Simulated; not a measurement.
# Pd2Pb4, r2SCAN: a self-consistent calculation at fixed positions

Program: an electronic-structure code (development build), plane waves with its own PAW datasets. The cell matches entry 1524520 of the Crystallography Open Database, at 1.042 times its volume per atom.

## Input

Lengths are in Å, energies in eV and positions fractional. Keys for the starting density, mixing and convergence are left out.

```yaml
crystal:
  lattice:
    - [-3.47949774, 3.47949774, 2.96200798]
    - [3.47949774, -3.47949774, 2.96200798]
    - [3.47949774, 3.47949774, -2.96200798]
  atoms:
    - { symbol: Pd, position: [0.25, 0.25, 0.0] }
    - { symbol: Pd, position: [0.75, 0.75, 0.0] }
    - { symbol: Pb, position: [0.6636, 0.1636, 0.8272] }
    - { symbol: Pb, position: [0.1636, 0.3364, 0.5] }
    - { symbol: Pb, position: [0.3364, 0.8364, 0.1728] }
    - { symbol: Pb, position: [0.8364, 0.6636, 0.5] }
kpoints:
  mp_grid: { grid: [4, 4, 4], shift: [0.5, 0.5, 0.5] }
magnetization:
  spin_polarized: false
scf:
  occupations: { method: fermi_dirac }
  lower_state_search: "off"
hamiltonian:
  pseudopotentials: { kind: paw }
  xc: r2scan
basis:
  ecutwfc: 500
```

## Result

- Free energy: -61656.1853 eV per cell, -10276.0309 eV per atom (its zero depends on the PAW datasets)
- Energy extrapolated to zero smearing: -61656.1222 eV per cell
- Valence electrons: 92
- k-points at the start of the run: 11
- Spin: not polarised

Electrons near each atom are the smooth valence density's integral over a sphere (radii in Å: Pd 1.40, Pb 1.40). The spheres may overlap, only waves up to 11 Å⁻¹ are summed, and the values aren't ionic charges.

| Atom | Electrons |
|---|---|
| Pd 1 | 17.26 |
| Pd 2 | 17.26 |
| Pb 3 | 12.01 |
| Pb 4 | 12.01 |
| Pb 5 | 12.01 |
| Pb 6 | 12.01 |

Long-wave Fourier components of the smooth valence density, as its integral over the cell times exp(-iG·r), in electrons:

| h k l | d, Å | Re | Im |
|---|---|---|---|
| 0 0 1 | 4.921 | 18.9 | 0.00 |
| 1 -1 0 | 4.921 | 18.9 | 0.00 |
| 1 -1 1 | 3.479 | 9.98 | 0.00 |
| 1 -1 -1 | 3.479 | 9.98 | 0.00 |
| 1 1 -1 | 2.962 | 6.41 | 0.00 |
| 0 1 1 | 2.755 | 20.6 | 0.00 |
| 0 1 -2 | 2.755 | -20.6 | 0.00 |
| 1 0 1 | 2.755 | -20.6 | 0.00 |
| 1 0 -2 | 2.755 | 20.6 | 0.00 |
| 1 -2 0 | 2.755 | -20.6 | 0.00 |
| 1 -2 1 | 2.755 | 20.6 | 0.00 |
| 2 -1 0 | 2.755 | 20.6 | 0.00 |
| 2 -1 -1 | 2.755 | -20.6 | 0.00 |
| 0 2 -1 | 2.538 | -26.6 | 0.00 |

This state isn't known to be the ground state.
